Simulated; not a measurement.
# Cl4Bi2Ag2S2, PBE: a self-consistent calculation at fixed positions

Program: an electronic-structure code (development build), plane waves with its own PAW datasets. The cell matches entry 1509234 of the Crystallography Open Database, at 0.994 times its volume per atom.

## Input

Lengths are in Å, energies in eV and positions fractional. Keys for the starting density, mixing and convergence are left out.

```yaml
crystal:
  lattice:
    - [3.963091, 0.0, 0.0]
    - [1.981546, -6.842345, 0.0]
    - [0.0, 0.0, -8.806425]
  atoms:
    - { symbol: Cl, position: [0.34378, 0.31244, 0.43785] }
    - { symbol: Cl, position: [0.65622, 0.68756, 0.93785] }
    - { symbol: Cl, position: [0.65622, 0.68756, 0.56215] }
    - { symbol: Cl, position: [0.34378, 0.31244, 0.06215] }
    - { symbol: Bi, position: [0.29152, 0.41696, 0.75] }
    - { symbol: Bi, position: [0.70848, 0.58304, 0.25] }
    - { symbol: Ag, position: [0.0, 0.0, 0.5] }
    - { symbol: Ag, position: [0.0, 0.0, 0.0] }
    - { symbol: S, position: [0.91903, 0.16194, 0.75] }
    - { symbol: S, position: [0.08097, 0.83806, 0.25] }
kpoints:
  mp_grid: { grid: [5, 3, 2], shift: [0.5, 0.5, 0.0] }
magnetization:
  spin_polarized: false
scf:
  occupations: { method: fermi_dirac, width: 0.0216 }
  lower_state_search: "off"
hamiltonian:
  pseudopotentials: { kind: paw }
  xc: pbe
basis:
  ecutwfc: 420
```

## Result

- Free energy: -46102.3412 eV per cell, -4610.2341 eV per atom (its zero depends on the PAW datasets)
- Energy extrapolated to zero smearing: -46102.3412 eV per cell
- Valence electrons: 108
- k-points at the start of the run: 16
- Spin: not polarised

Electrons near each atom are the smooth valence density's integral over a sphere (radii in Å: Cl 1.28, Bi 1.40, Ag 1.40, S 1.32). The spheres may overlap, only waves up to 11 Å⁻¹ are summed, and the values aren't ionic charges.

| Atom | Electrons |
|---|---|
| Cl 1 | 6.18 |
| Cl 2 | 6.18 |
| Cl 3 | 6.18 |
| Cl 4 | 6.18 |
| Bi 5 | 12.57 |
| Bi 6 | 12.57 |
| Ag 7 | 17.98 |
| Ag 8 | 17.98 |
| S 9 | 5.38 |
| S 10 | 5.38 |

Long-wave Fourier components of the smooth valence density, as its integral over the cell times exp(-iG·r), in electrons:

| h k l | d, Å | Re | Im |
|---|---|---|---|
| 0 1 0 | 6.842 | 8.54 | 0.00 |
| 0 1 1 | 5.403 | 11.6 | 0.00 |
| 0 1 -1 | 5.403 | -11.6 | 0.00 |
| 0 0 2 | 4.403 | 16.2 | 0.00 |
| 1 0 0 | 3.807 | 20.3 | 0.00 |
| 1 1 0 | 3.807 | 20.3 | 0.00 |
| 0 1 2 | 3.703 | 36.5 | 0.00 |
| 0 1 -2 | 3.703 | 36.5 | 0.00 |
| 1 0 1 | 3.494 | 8.80 | 0.00 |
| 1 0 -1 | 3.494 | -8.80 | 0.00 |
| 1 1 1 | 3.494 | -8.80 | 0.00 |
| 1 1 -1 | 3.494 | 8.80 | 0.00 |
| 0 2 0 | 3.421 | 21.8 | 0.00 |
| 0 2 1 | 3.189 | -5.13 | 0.00 |

This state isn't known to be the ground state.
